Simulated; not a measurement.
# Se2Ti2, PBE: a self-consistent calculation at fixed positions

Program: an electronic-structure code (development build), plane waves with its own PAW datasets. The cell is a known structure type with other elements put in, at an estimated volume. It was generated, and needn't be a real material.

## Input

Lengths are in Å, energies in eV and positions fractional. Keys for the starting density, mixing and convergence are left out.

```yaml
crystal:
  lattice:
    - [3.62198, 0.0, 0.0]
    - [-1.81099, 3.136728, 0.0]
    - [0.0, 0.0, 5.93498]
  atoms:
    - { symbol: Se, position: [0.0, 0.0, 0.0] }
    - { symbol: Se, position: [0.0, 0.0, 0.5] }
    - { symbol: Ti, position: [0.3333, 0.6667, 0.25] }
    - { symbol: Ti, position: [0.6666, 0.3333, 0.75] }
kpoints:
  mp_grid: { grid: [6, 6, 3], shift: [0.0, 0.0, 0.0] }
magnetization:
  spin_polarized: false
scf:
  occupations: { method: fermi_dirac }
  lower_state_search: "off"
hamiltonian:
  pseudopotentials: { kind: paw }
  xc: pbe
basis:
  ecutwfc: 420
```

## Result

- Free energy: -15940.3505 eV per cell, -3985.0876 eV per atom (its zero depends on the PAW datasets)
- Energy extrapolated to zero smearing: -15940.2948 eV per cell
- Valence electrons: 56
- k-points at the start of the run: 26
- Spin: not polarised

Electrons near each atom are the smooth valence density's integral over a sphere (radii in Å: Se 1.40, Ti 1.40). The spheres may overlap, only waves up to 11 Å⁻¹ are summed, and the values aren't ionic charges.

| Atom | Electrons |
|---|---|
| Se 1 | 15.43 |
| Se 2 | 15.43 |
| Ti 3 | 11.12 |
| Ti 4 | 11.12 |

Long-wave Fourier components of the smooth valence density, as its integral over the cell times exp(-iG·r), in electrons:

| h k l | d, Å | Re | Im |
|---|---|---|---|
| 0 1 0 | 3.137 | 14.8 | 0.00 |
| 1 0 0 | 3.137 | 14.8 | 0.00 |
| 1 -1 0 | 3.137 | 14.8 | 0.00 |
| 0 0 2 | 2.967 | 7.05 | 0.00 |
| 0 1 1 | 2.773 | 11.8 | 0.00 |
| 0 1 -1 | 2.773 | -11.8 | 0.00 |
| 1 0 1 | 2.773 | -11.8 | 0.00 |
| 1 0 -1 | 2.773 | 11.8 | 0.00 |
| 1 -1 1 | 2.773 | 11.8 | 0.00 |
| 1 -1 -1 | 2.773 | -11.8 | 0.00 |
| 0 1 2 | 2.156 | 22.1 | 0.00 |
| 0 1 -2 | 2.156 | 22.1 | 0.00 |
| 1 0 2 | 2.156 | 22.1 | 0.00 |
| 1 0 -2 | 2.156 | 22.1 | 0.00 |

This state isn't known to be the ground state.
